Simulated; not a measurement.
# LuMn6Ge6, PBE: a self-consistent calculation at fixed positions

Program: an electronic-structure code (development build), plane waves with its own PAW datasets. The cell is strained, with displaced atoms. It was generated, and needn't be a real material.

## Input

Lengths are in Å, energies in eV and positions fractional. Keys for the starting density, mixing and convergence are left out.

```yaml
crystal:
  lattice:
    - [2.580953, 4.453704, -0.02391]
    - [-2.621928, 4.47736, 0.000378]
    - [-0.037911, -0.021207, 8.043356]
  atoms:
    - { symbol: Lu, position: [0.980546, 0.039054, 0.990464] }
    - { symbol: Mn, position: [0.522668, 0.495205, 0.253565] }
    - { symbol: Mn, position: [0.514585, 0.988719, 0.263881] }
    - { symbol: Mn, position: [0.981099, 0.483469, 0.239561] }
    - { symbol: Mn, position: [0.016148, 0.469442, 0.760108] }
    - { symbol: Mn, position: [0.485279, 0.017128, 0.749994] }
    - { symbol: Mn, position: [0.491582, 0.503483, 0.762153] }
    - { symbol: Ge, position: [0.320054, 0.348136, 0.49138] }
    - { symbol: Ge, position: [0.664278, 0.663186, 0.491941] }
    - { symbol: Ge, position: [0.308803, 0.372341, 0.990162] }
    - { symbol: Ge, position: [0.657416, 0.643252, 0.013996] }
    - { symbol: Ge, position: [0.003261, 0.002421, 0.350076] }
    - { symbol: Ge, position: [0.017544, 0.990272, 0.658615] }
kpoints:
  mp_grid: { grid: [4, 4, 3], shift: [0.5, 0.0, 0.0] }
magnetization:
  spin_polarized: false
scf:
  occupations: { method: fermi_dirac }
  lower_state_search: "off"
hamiltonian:
  pseudopotentials: { kind: paw }
  xc: pbe
basis:
  ecutwfc: 420
```

## Result

- Free energy: -63896.3308 eV per cell, -4915.1024 eV per atom (its zero depends on the PAW datasets)
- Energy extrapolated to zero smearing: -63895.9922 eV per cell
- Valence electrons: 199
- k-points at the start of the run: 24
- Spin: not polarised

Electrons near each atom are the smooth valence density's integral over a sphere (radii in Å: Lu 1.40, Mn 1.40, Ge 1.40). The spheres may overlap, only waves up to 11 Å⁻¹ are summed, and the values aren't ionic charges.

| Atom | Electrons |
|---|---|
| Lu 1 | 23.03 |
| Mn 2 | 15.06 |
| Mn 3 | 14.87 |
| Mn 4 | 15.02 |
| Mn 5 | 14.95 |
| Mn 6 | 14.79 |
| Mn 7 | 14.93 |
| Ge 8 | 13.15 |
| Ge 9 | 13.21 |
| Ge 10 | 13.45 |
| Ge 11 | 13.47 |
| Ge 12 | 13.08 |
| Ge 13 | 13.10 |

Long-wave Fourier components of the smooth valence density, as its integral over the cell times exp(-iG·r), in electrons:

| h k l | d, Å | Re | Im |
|---|---|---|---|
| 0 0 1 | 8.043 | 9.85 | 0.10 |
| 0 1 0 | 4.513 | -9.79 | -7.61 |
| 1 0 0 | 4.478 | -2.91 | 0.69 |
| 1 1 0 | 4.465 | -0.84 | -8.67 |
| 0 0 2 | 4.021 | -16.3 | 9.06 |
| 0 1 1 | 3.945 | 4.28 | -2.66 |
| 1 0 -1 | 3.930 | -0.02 | 0.22 |
| 0 1 -1 | 3.927 | -2.57 | -7.50 |
| 1 1 -1 | 3.913 | 14.1 | -4.26 |
| 1 1 1 | 3.895 | 5.17 | -0.56 |
| 1 0 1 | 3.894 | 18.5 | 4.64 |
| 0 1 2 | 3.011 | 10.4 | 1.45 |
| 1 0 -2 | 3.008 | 11.2 | 2.00 |
| 1 1 -2 | 2.996 | 17.0 | -0.28 |

This state isn't known to be the ground state.
